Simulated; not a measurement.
# Yb4Cd4S4, PBEsol: a self-consistent calculation at fixed positions

Program: an electronic-structure code (development build), plane waves with its own PAW datasets. The cell is a known structure type with other elements put in, at an estimated volume. It was generated, and needn't be a real material.

## Input

Lengths are in Å, energies in eV and positions fractional. Keys for the starting density, mixing and convergence are left out.

```yaml
crystal:
  lattice:
    - [7.363709, 0.0, 0.0]
    - [0.0, 4.357395, 0.0]
    - [0.0, 0.0, 8.814631]
  atoms:
    - { symbol: Yb, position: [0.04325, 0.25, 0.6799] }
    - { symbol: Yb, position: [0.45675, 0.75, 0.1799] }
    - { symbol: Yb, position: [0.54325, 0.25, 0.8201] }
    - { symbol: Yb, position: [0.95675, 0.75, 0.3201] }
    - { symbol: Cd, position: [0.1398, 0.25, 0.05949] }
    - { symbol: Cd, position: [0.3602, 0.75, 0.55949] }
    - { symbol: Cd, position: [0.6398, 0.25, 0.44051] }
    - { symbol: Cd, position: [0.8602, 0.75, 0.94051] }
    - { symbol: S, position: [0.24977, 0.25, 0.36901] }
    - { symbol: S, position: [0.25023, 0.75, 0.86901] }
    - { symbol: S, position: [0.74977, 0.25, 0.13099] }
    - { symbol: S, position: [0.75023, 0.75, 0.63099] }
kpoints:
  mp_grid: { grid: [3, 4, 2], shift: [0.5, 0.5, 0.0] }
magnetization:
  spin_polarized: false
scf:
  occupations: { method: fermi_dirac }
  lower_state_search: "off"
hamiltonian:
  pseudopotentials: { kind: paw }
  xc: pbesol
basis:
  ecutwfc: 420
```

## Result

- Free energy: -90990.0321 eV per cell, -7582.5027 eV per atom (its zero depends on the PAW datasets)
- Energy extrapolated to zero smearing: -90989.8687 eV per cell
- Valence electrons: 200
- k-points at the start of the run: 8
- Spin: not polarised

Electrons near each atom are the smooth valence density's integral over a sphere (radii in Å: Yb 1.40, Cd 1.40, S 1.32). The spheres may overlap, only waves up to 11 Å⁻¹ are summed, and the values aren't ionic charges.

| Atom | Electrons |
|---|---|
| Yb 1 | 21.97 |
| Yb 2 | 21.97 |
| Yb 3 | 21.97 |
| Yb 4 | 21.97 |
| Cd 5 | 18.75 |
| Cd 6 | 18.75 |
| Cd 7 | 18.75 |
| Cd 8 | 18.75 |
| S 9 | 5.21 |
| S 10 | 5.21 |
| S 11 | 5.21 |
| S 12 | 5.21 |

Long-wave Fourier components of the smooth valence density, as its integral over the cell times exp(-iG·r), in electrons:

| h k l | d, Å | Re | Im |
|---|---|---|---|
| 1 0 1 | 5.651 | 7.39 | 0.00 |
| 1 0 -1 | 5.651 | 7.39 | 0.00 |
| 0 0 2 | 4.407 | -3.12 | 0.00 |
| 0 1 1 | 3.906 | 34.0 | 0.00 |
| 0 1 -1 | 3.906 | -34.0 | 0.00 |
| 1 0 2 | 3.782 | -33.2 | 0.00 |
| 1 0 -2 | 3.782 | 33.2 | 0.00 |
| 2 0 0 | 3.682 | 37.1 | 0.00 |
| 1 1 1 | 3.451 | -25.1 | 0.00 |
| 1 1 -1 | 3.451 | -25.1 | 0.00 |
| 1 -1 1 | 3.451 | 25.1 | 0.00 |
| 1 -1 -1 | 3.451 | 25.1 | 0.00 |
| 2 0 1 | 3.397 | 11.9 | 0.00 |
| 2 0 -1 | 3.397 | -11.9 | 0.00 |

This state isn't known to be the ground state.
